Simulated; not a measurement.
# Se4Sn2, a composed functional: a self-consistent calculation at fixed positions

Program: an electronic-structure code (development build), plane waves with its own PAW datasets. The cell is a known structure type with other elements put in, at an estimated volume. It was generated, and needn't be a real material.

## Input

Lengths are in Å, energies in eV and positions fractional. Keys for the starting density, mixing and convergence are left out.

```yaml
crystal:
  lattice:
    - [4.11837, 0.0, 0.0]
    - [0.0, 4.11837, 0.0]
    - [0.0, 0.0, 8.414706]
  atoms:
    - { symbol: Se, position: [0.0, 0.0, 0.0] }
    - { symbol: Se, position: [0.5, 0.5, 0.0] }
    - { symbol: Se, position: [0.5, 0.0, 0.63] }
    - { symbol: Se, position: [0.0, 0.5, 0.37] }
    - { symbol: Sn, position: [0.5, 0.0, 0.27] }
    - { symbol: Sn, position: [0.0, 0.5, 0.73] }
kpoints:
  mp_grid: { grid: [5, 5, 2], shift: [0.5, 0.5, 0.0] }
magnetization:
  spin_polarized: false
scf:
  occupations: { method: fermi_dirac }
  lower_state_search: "off"
hamiltonian:
  pseudopotentials: { kind: paw }
  xc: { exchange: { b88: 0.59, rpw86: 0.41 }, correlation: pbe }
basis:
  ecutwfc: 420
```

## Result

- Free energy: -34070.3672 eV per cell, -5678.3945 eV per atom (its zero depends on the PAW datasets)
- Energy extrapolated to zero smearing: -34070.2874 eV per cell
- Valence electrons: 92
- k-points at the start of the run: 12
- Spin: not polarised

Electrons near each atom are the smooth valence density's integral over a sphere (radii in Å: Se 1.40, Sn 1.40). The spheres may overlap, only waves up to 11 Å⁻¹ are summed, and the values aren't ionic charges.

| Atom | Electrons |
|---|---|
| Se 1 | 14.83 |
| Se 2 | 14.83 |
| Se 3 | 14.88 |
| Se 4 | 14.88 |
| Sn 5 | 12.02 |
| Sn 6 | 12.02 |

Long-wave Fourier components of the smooth valence density, as its integral over the cell times exp(-iG·r), in electrons:

| h k l | d, Å | Re | Im |
|---|---|---|---|
| 0 0 1 | 8.415 | 6.23 | 0.00 |
| 0 0 2 | 4.207 | 4.33 | 0.00 |
| 0 1 1 | 3.699 | 0.00 | -0.85 |
| 0 1 -1 | 3.699 | 0.00 | 0.85 |
| 1 0 1 | 3.699 | 0.00 | 0.85 |
| 1 0 -1 | 3.699 | 0.00 | -0.85 |
| 0 1 2 | 2.943 | 0.00 | -17.5 |
| 0 1 -2 | 2.943 | 0.00 | 17.5 |
| 1 0 2 | 2.943 | 0.00 | 17.5 |
| 1 0 -2 | 2.943 | 0.00 | -17.5 |
| 1 1 0 | 2.912 | -15.8 | 0.00 |
| 1 -1 0 | 2.912 | -15.8 | 0.00 |
| 0 0 3 | 2.805 | 42.1 | 0.00 |
| 1 1 1 | 2.752 | 36.4 | 0.00 |

This state isn't known to be the ground state.
